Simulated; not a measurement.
# Pb8Co12S8, PBE: a self-consistent calculation at fixed positions

Program: an electronic-structure code (development build), plane waves with its own PAW datasets. The cell is disordered. It was generated, and needn't be a real material.

## Input

Lengths are in Å, energies in eV and positions fractional. Keys for the starting density, mixing and convergence are left out.

```yaml
crystal:
  lattice:
    - [8.042099, -0.594708, 0.735888]
    - [0.981226, 9.572961, -0.853055]
    - [1.096613, -0.896301, 7.266033]
  atoms:
    - { symbol: Pb, position: [0.982307, 0.137585, 0.102899] }
    - { symbol: Pb, position: [0.460621, 0.844681, 0.831696] }
    - { symbol: Pb, position: [0.080114, 0.680966, 0.563897] }
    - { symbol: Pb, position: [0.480692, 0.377706, 0.177765] }
    - { symbol: Pb, position: [0.341422, 0.595063, 0.004472] }
    - { symbol: Pb, position: [0.911646, 0.65441, 0.243606] }
    - { symbol: Pb, position: [0.248454, 0.885906, 0.228002] }
    - { symbol: Pb, position: [0.447276, 0.599565, 0.526296] }
    - { symbol: Co, position: [0.741698, 0.015774, 0.798187] }
    - { symbol: Co, position: [0.609449, 0.405335, 0.760809] }
    - { symbol: Co, position: [0.945835, 0.44625, 0.722111] }
    - { symbol: Co, position: [0.595818, 0.071654, 0.17899] }
    - { symbol: Co, position: [0.634032, 0.72436, 0.094769] }
    - { symbol: Co, position: [0.488196, 0.876528, 0.450231] }
    - { symbol: Co, position: [0.084768, 0.39869, 0.004349] }
    - { symbol: Co, position: [0.24418, 0.185438, 0.324561] }
    - { symbol: Co, position: [0.283069, 0.361895, 0.642356] }
    - { symbol: Co, position: [0.847015, 0.218718, 0.503414] }
    - { symbol: Co, position: [0.096408, 0.854688, 0.914341] }
    - { symbol: Co, position: [0.518466, 0.148152, 0.610367] }
    - { symbol: S, position: [0.067739, 0.418197, 0.359955] }
    - { symbol: S, position: [0.219762, 0.065846, 0.747344] }
    - { symbol: S, position: [0.729834, 0.648392, 0.728356] }
    - { symbol: S, position: [0.757465, 0.455545, 0.429576] }
    - { symbol: S, position: [0.785698, 0.274969, 0.933613] }
    - { symbol: S, position: [0.022943, 0.010296, 0.548944] }
    - { symbol: S, position: [0.394927, 0.142997, 0.965977] }
    - { symbol: S, position: [0.805766, 0.932335, 0.380328] }
kpoints:
  mp_grid: { grid: [3, 2, 3], shift: [0.0, 0.0, 0.5] }
magnetization:
  spin_polarized: false
scf:
  occupations: { method: fermi_dirac, width: 0.0851 }
  lower_state_search: "off"
hamiltonian:
  pseudopotentials: { kind: paw }
  xc: pbe
basis:
  ecutwfc: 420
```

## Result

- Free energy: -163958.5735 eV per cell, -5855.6633 eV per atom (its zero depends on the PAW datasets)
- Energy extrapolated to zero smearing: -163957.8599 eV per cell
- Valence electrons: 364
- k-points at the start of the run: 10
- Spin: not polarised

Electrons near each atom are the smooth valence density's integral over a sphere (radii in Å: Pb 1.40, Co 1.39, S 1.32). The spheres may overlap, only waves up to 11 Å⁻¹ are summed, and the values aren't ionic charges.

| Atom | Electrons |
|---|---|
| Pb 1 | 11.99 |
| Pb 2 | 12.13 |
| Pb 3 | 12.06 |
| Pb 4 | 12.05 |
| Pb 5 | 12.09 |
| Pb 6 | 12.02 |
| Pb 7 | 12.09 |
| Pb 8 | 12.10 |
| Co 9 | 16.12 |
| Co 10 | 16.32 |
| Co 11 | 16.28 |
| Co 12 | 16.04 |
| Co 13 | 16.14 |
| Co 14 | 16.25 |
| Co 15 | 16.24 |
| Co 16 | 16.24 |
| Co 17 | 16.12 |
| Co 18 | 16.23 |
| Co 19 | 16.19 |
| Co 20 | 16.16 |
| S 21 | 5.29 |
| S 22 | 5.22 |
| S 23 | 5.28 |
| S 24 | 5.30 |
| S 25 | 5.22 |
| S 26 | 5.28 |
| S 27 | 5.26 |
| S 28 | 5.16 |

Long-wave Fourier components of the smooth valence density, as its integral over the cell times exp(-iG·r), in electrons:

| h k l | d, Å | Re | Im |
|---|---|---|---|
| 0 1 0 | 9.458 | 3.71 | -21.5 |
| 1 0 0 | 7.831 | -20.3 | -2.92 |
| 0 0 1 | 7.028 | -3.18 | 14.9 |
| 0 1 -1 | 6.284 | -9.32 | 38.6 |
| 1 1 0 | 6.252 | -14.0 | -1.21 |
| 1 0 1 | 6.049 | -4.13 | -2.22 |
| 1 -1 0 | 5.833 | -24.2 | 17.4 |
| 1 -1 1 | 5.399 | 12.6 | -9.93 |
| 0 1 1 | 5.162 | 11.0 | -1.89 |
| 1 1 1 | 4.839 | -6.03 | 16.5 |
| 0 2 0 | 4.729 | -0.76 | 12.6 |
| 1 0 -1 | 4.674 | 22.4 | -2.76 |
| 1 1 -1 | 4.520 | 21.9 | -20.8 |
| 0 2 -1 | 4.354 | 42.0 | -10.3 |

This state isn't known to be the ground state.
